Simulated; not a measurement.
# ReBa2O6Ca, PBE: a self-consistent calculation at fixed positions

Program: an electronic-structure code (development build), plane waves with its own PAW datasets. The cell is strained, with displaced atoms. It was generated, and needn't be a real material.

## Input

Lengths are in Å, energies in eV and positions fractional. Keys for the starting density, mixing and convergence are left out.

```yaml
crystal:
  lattice:
    - [-0.014933, 5.803985, 0.024429]
    - [5.743909, -0.014933, -0.016922]
    - [2.876506, 2.877176, -4.044203]
  atoms:
    - { symbol: Re, position: [0.004249, 0.997484, 0.001234] }
    - { symbol: Ba, position: [0.754146, 0.255225, 0.494971] }
    - { symbol: Ba, position: [0.256837, 0.759048, 0.496619] }
    - { symbol: O, position: [0.259811, 0.219059, 0.990504] }
    - { symbol: O, position: [0.205856, 0.745259, 0.999227] }
    - { symbol: O, position: [0.733645, 0.79141, 0.002008] }
    - { symbol: O, position: [0.789736, 0.250385, 0.007956] }
    - { symbol: O, position: [0.24689, 0.250905, 0.523632] }
    - { symbol: O, position: [0.765022, 0.774037, 0.459888] }
    - { symbol: Ca, position: [0.5002, 0.501207, 0.998072] }
kpoints:
  mp_grid: { grid: [4, 4, 5], shift: [0.0, 0.0, 0.5] }
magnetization:
  spin_polarized: false
scf:
  occupations: { method: fermi_dirac }
  lower_state_search: "off"
hamiltonian:
  pseudopotentials: { kind: paw }
  xc: pbe
basis:
  ecutwfc: 420
```

## Result

- Free energy: -27998.4208 eV per cell, -2799.8421 eV per atom (its zero depends on the PAW datasets)
- Energy extrapolated to zero smearing: -27998.3547 eV per cell
- Valence electrons: 81
- k-points at the start of the run: 42
- Spin: not polarised

Electrons near each atom are the smooth valence density's integral over a sphere (radii in Å: Re 1.40, Ba 1.40, O 0.95, Ca 1.40). The spheres may overlap, only waves up to 11 Å⁻¹ are summed, and the values aren't ionic charges.

| Atom | Electrons |
|---|---|
| Re 1 | 14.89 |
| Ba 2 | 7.43 |
| Ba 3 | 7.42 |
| O 4 | 5.76 |
| O 5 | 5.78 |
| O 6 | 5.74 |
| O 7 | 5.75 |
| O 8 | 5.75 |
| O 9 | 5.79 |
| Ca 10 | 9.13 |

Long-wave Fourier components of the smooth valence density, as the integral over the cell of the density times exp(-iG·r), in electrons:

| h k l | d, Å | Re | Im |
|---|---|---|---|
| 1 0 0 | 4.736 | 6.02 | -0.27 |
| 1 0 1 | 4.698 | 7.88 | -0.43 |
| 0 1 1 | 4.698 | 7.08 | 0.01 |
| 0 1 0 | 4.671 | 6.74 | 0.04 |
| 1 -1 0 | 4.093 | 16.9 | 0.46 |
| 1 1 1 | 4.072 | 16.7 | -0.34 |
| 0 0 1 | 4.048 | 17.3 | -0.80 |
| 2 0 1 | 2.902 | 12.2 | -1.50 |
| 1 -1 -1 | 2.893 | 10.6 | -0.25 |
| 1 1 0 | 2.873 | 10.5 | 0.72 |
| 0 2 1 | 2.872 | 11.6 | -0.87 |
| 1 1 2 | 2.868 | 10.6 | -0.63 |
| 1 -1 1 | 2.864 | 10.8 | 0.00 |
| 2 -1 0 | 2.479 | -4.87 | -0.76 |

This state isn't known to be the ground state.
